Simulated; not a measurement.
# Ga11Fe4, PBE: a self-consistent calculation at fixed positions

Program: an electronic-structure code (development build), plane waves with its own PAW datasets. The cell is a crystal's, with a point defect. It was generated, and needn't be a real material.

## Input

Lengths are in Å, energies in eV and positions fractional. Keys for the starting density, mixing and convergence are left out.

```yaml
crystal:
  lattice:
    - [6.266028, 0.004406, -0.164647]
    - [0.004406, 6.256102, -0.069691]
    - [-0.173064, -0.073253, 6.600545]
  atoms:
    - { symbol: Ga, position: [0.002588, 0.498403, 0.992319] }
    - { symbol: Ga, position: [0.001114, 0.500844, 0.490986] }
    - { symbol: Ga, position: [0.499559, 0.002479, 0.505005] }
    - { symbol: Ga, position: [0.514205, 0.993008, 0.006881] }
    - { symbol: Fe, position: [0.351784, 0.358305, 0.009589] }
    - { symbol: Fe, position: [0.147201, 0.85125, 0.485273] }
    - { symbol: Fe, position: [0.64702, 0.649389, 0.000394] }
    - { symbol: Fe, position: [0.842776, 0.150903, 0.487017] }
    - { symbol: Ga, position: [0.156372, 0.151236, 0.253385] }
    - { symbol: Ga, position: [0.346714, 0.657748, 0.751034] }
    - { symbol: Ga, position: [0.657565, 0.335609, 0.750629] }
    - { symbol: Ga, position: [0.645646, 0.353833, 0.254673] }
    - { symbol: Ga, position: [0.841874, 0.857923, 0.750183] }
    - { symbol: Ga, position: [0.32694, 0.653941, 0.255758] }
    - { symbol: Ga, position: [0.179648, 0.142689, 0.751406] }
kpoints:
  mp_grid: { grid: [3, 3, 3], shift: [0.5, 0.0, 0.5] }
magnetization:
  spin_polarized: false
scf:
  occupations: { method: fermi_dirac, width: 0.0151 }
  lower_state_search: "off"
hamiltonian:
  pseudopotentials: { kind: paw }
  xc: pbe
basis:
  ecutwfc: 420
```

## Result

- Free energy: -59535.5480 eV per cell, -3969.0365 eV per atom (its zero depends on the PAW datasets)
- Energy extrapolated to zero smearing: -59535.5422 eV per cell
- Valence electrons: 207
- k-points at the start of the run: 14
- Spin: not polarised

Electrons near each atom are the smooth valence density's integral over a sphere (radii in Å: Ga 1.40, Fe 1.40). The spheres may overlap, only waves up to 11 Å⁻¹ are summed, and the values aren't ionic charges.

| Atom | Electrons |
|---|---|
| Ga 1 | 12.06 |
| Ga 2 | 12.03 |
| Ga 3 | 12.11 |
| Ga 4 | 12.08 |
| Fe 5 | 16.15 |
| Fe 6 | 16.05 |
| Fe 7 | 15.94 |
| Fe 8 | 16.00 |
| Ga 9 | 12.02 |
| Ga 10 | 12.08 |
| Ga 11 | 12.04 |
| Ga 12 | 12.19 |
| Ga 13 | 11.99 |
| Ga 14 | 12.15 |
| Ga 15 | 12.08 |

Long-wave Fourier components of the smooth valence density, as its integral over the cell times exp(-iG·r), in electrons:

| h k l | d, Å | Re | Im |
|---|---|---|---|
| 0 0 1 | 6.593 | -0.68 | 8.04 |
| 1 0 0 | 6.260 | -8.44 | -10.2 |
| 0 1 0 | 6.255 | -5.34 | -8.87 |
| 1 0 -1 | 4.663 | -22.0 | -2.70 |
| 0 1 -1 | 4.589 | -24.0 | -6.50 |
| 0 1 1 | 4.488 | -41.2 | 8.58 |
| 1 1 0 | 4.426 | 7.96 | -6.31 |
| 1 0 1 | 4.425 | -41.8 | 3.64 |
| 1 -1 0 | 4.423 | -9.02 | -0.34 |
| 1 1 -1 | 3.768 | -25.1 | 5.70 |
| 1 -1 -1 | 3.710 | 34.3 | -6.18 |
| 1 -1 1 | 3.637 | 33.6 | 11.7 |
| 1 1 1 | 3.588 | -40.4 | -5.80 |
| 0 0 2 | 3.296 | 19.2 | 5.31 |

This state isn't known to be the ground state.
